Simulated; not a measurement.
# Os2Be6, PBE: a self-consistent calculation at fixed positions

Program: an electronic-structure code (development build), plane waves with its own PAW datasets. The cell is a known structure type with other elements put in, at an estimated volume. It was generated, and needn't be a real material.

## Input

Lengths are in Å, energies in eV and positions fractional. Keys for the starting density, mixing and convergence are left out.

```yaml
crystal:
  lattice:
    - [4.296512, 0.0, 0.0]
    - [0.0, 4.296512, 0.0]
    - [0.0, 0.0, 4.296512]
  atoms:
    - { symbol: Os, position: [0.0, 0.0, 0.0] }
    - { symbol: Os, position: [0.5, 0.5, 0.5] }
    - { symbol: Be, position: [0.25, 0.0, 0.5] }
    - { symbol: Be, position: [0.5, 0.75, 0.0] }
    - { symbol: Be, position: [0.75, 0.0, 0.5] }
    - { symbol: Be, position: [0.5, 0.25, 0.0] }
    - { symbol: Be, position: [0.0, 0.5, 0.75] }
    - { symbol: Be, position: [0.0, 0.5, 0.25] }
kpoints:
  mp_grid: { grid: [4, 4, 4], shift: [0.0, 0.0, 0.0] }
magnetization:
  spin_polarized: false
scf:
  occupations: { method: fermi_dirac }
  lower_state_search: "off"
hamiltonian:
  pseudopotentials: { kind: paw }
  xc: pbe
basis:
  ecutwfc: 420
```

## Result

- Free energy: -23325.0464 eV per cell, -2915.6308 eV per atom (its zero depends on the PAW datasets)
- Energy extrapolated to zero smearing: -23324.9896 eV per cell
- Valence electrons: 44
- k-points at the start of the run: 10
- Spin: not polarised

Electrons near each atom are the smooth valence density's integral over a sphere (radii in Å: Os 1.40, Be 1.31). The spheres may overlap, only waves up to 11 Å⁻¹ are summed, and the values aren't ionic charges.

| Atom | Electrons |
|---|---|
| Os 1 | 15.19 |
| Os 2 | 15.19 |
| Be 3 | 2.40 |
| Be 4 | 2.40 |
| Be 5 | 2.40 |
| Be 6 | 2.40 |
| Be 7 | 2.40 |
| Be 8 | 2.40 |

Long-wave Fourier components of the smooth valence density, as its integral over the cell times exp(-iG·r), in electrons:

| h k l | d, Å | Re | Im |
|---|---|---|---|
| 0 1 1 | 3.038 | 17.3 | 0.00 |
| 0 1 -1 | 3.038 | 17.3 | 0.00 |
| 1 0 1 | 3.038 | 17.3 | 0.00 |
| 1 0 -1 | 3.038 | 17.3 | 0.00 |
| 1 1 0 | 3.038 | 17.3 | 0.00 |
| 1 -1 0 | 3.038 | 17.3 | 0.00 |
| 0 0 2 | 2.148 | 11.8 | 0.00 |
| 0 2 0 | 2.148 | 11.8 | 0.00 |
| 2 0 0 | 2.148 | 11.8 | 0.00 |
| 0 1 2 | 1.921 | 0.09 | 0.00 |
| 0 1 -2 | 1.921 | 0.09 | 0.00 |
| 0 2 1 | 1.921 | -0.09 | 0.00 |
| 0 2 -1 | 1.921 | -0.09 | 0.00 |
| 1 0 2 | 1.921 | -0.09 | 0.00 |

This state isn't known to be the ground state.
